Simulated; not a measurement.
# Y5Sb5Ni5, a composed functional: a self-consistent calculation at fixed positions

Program: an electronic-structure code (development build), plane waves with its own PAW datasets. The cell is a slab in vacuum. It was generated, and needn't be a real material.

## Input

Lengths are in Å, energies in eV and positions fractional. Keys for the starting density, mixing and convergence are left out.

```yaml
crystal:
  lattice:
    - [4.364281, 0.0, 0.0]
    - [1.943503, 3.948833, 0.0]
    - [0.0, 0.0, 34.36532898]
  atoms:
    - { symbol: "Y", position: [0.646154, 0.66939, 0.2732466] }
    - { symbol: "Y", position: [0.970306, 0.987472, 0.37223344] }
    - { symbol: "Y", position: [0.230888, 0.344714, 0.48425597] }
    - { symbol: "Y", position: [0.613032, 0.625717, 0.59558343] }
    - { symbol: "Y", position: [0.945656, 0.042904, 0.70052957] }
    - { symbol: Sb, position: [0.255879, 0.360309, 0.34559791] }
    - { symbol: Sb, position: [0.576155, 0.657726, 0.43831453] }
    - { symbol: Sb, position: [0.942054, 0.045471, 0.54506163] }
    - { symbol: Sb, position: [0.280998, 0.408773, 0.65684902] }
    - { symbol: Sb, position: [0.475405, 0.805516, 0.75265769] }
    - { symbol: Ni, position: [0.290369, 0.312127, 0.24734232] }
    - { symbol: Ni, position: [0.583886, 0.65251, 0.35520565] }
    - { symbol: Ni, position: [0.936771, 0.039851, 0.4575257] }
    - { symbol: Ni, position: [0.242687, 0.316658, 0.57528445] }
    - { symbol: Ni, position: [0.551893, 0.713514, 0.67661142] }
kpoints:
  mp_grid: { grid: [5, 5, 1], shift: [0.5, 0.0, 0.0] }
magnetization:
  spin_polarized: false
scf:
  occupations: { method: fermi_dirac, width: 0.0205 }
  lower_state_search: "off"
hamiltonian:
  pseudopotentials: { kind: paw }
  xc: { exchange: r2scan, correlation: pbe }
efield:
  axis: 3
  dipole_correction: true
basis:
  ecutwfc: 500
```

## Result

- Free energy: -81016.6436 eV per cell, -5401.1096 eV per atom (its zero depends on the PAW datasets)
- Energy extrapolated to zero smearing: -81016.6386 eV per cell
- Valence electrons: 220
- k-points at the start of the run: 13
- Spin: not polarised

Electrons near each atom are the smooth valence density's integral over a sphere (radii in Å: Y 1.40, Sb 1.40, Ni 1.38). The spheres may overlap, only waves up to 11 Å⁻¹ are summed, and the values aren't ionic charges.

| Atom | Electrons |
|---|---|
| Y 1 | 8.81 |
| Y 2 | 9.26 |
| Y 3 | 9.01 |
| Y 4 | 9.05 |
| Y 5 | 9.08 |
| Sb 6 | 13.53 |
| Sb 7 | 13.32 |
| Sb 8 | 13.31 |
| Sb 9 | 13.43 |
| Sb 10 | 13.08 |
| Ni 11 | 17.38 |
| Ni 12 | 18.06 |
| Ni 13 | 17.85 |
| Ni 14 | 17.86 |
| Ni 15 | 18.09 |

Long-wave Fourier components of the smooth valence density, as its integral over the cell times exp(-iG·r), in electrons:

| h k l | d, Å | Re | Im |
|---|---|---|---|
| 0 0 1 | 34.365 | -129 | -2.18 |
| 0 0 2 | 17.183 | -14.9 | -0.15 |
| 0 0 3 | 11.455 | 42.6 | -2.10 |
| 0 0 4 | 8.591 | 3.61 | 9.62 |
| 0 0 5 | 6.873 | -9.50 | -4.63 |
| 0 0 6 | 5.728 | -8.48 | -12.9 |
| 0 0 7 | 4.909 | 0.19 | 9.22 |
| 0 0 8 | 4.296 | -6.91 | 31.0 |
| 0 1 0 | 3.949 | -15.8 | 1.22 |
| 0 1 1 | 3.923 | -11.3 | 17.2 |
| 0 1 -1 | 3.923 | 19.5 | -6.88 |
| 1 0 0 | 3.916 | -24.5 | -19.3 |
| 1 0 1 | 3.890 | -3.30 | -0.19 |
| 1 0 -1 | 3.890 | -0.55 | 10.5 |

This state isn't known to be the ground state.
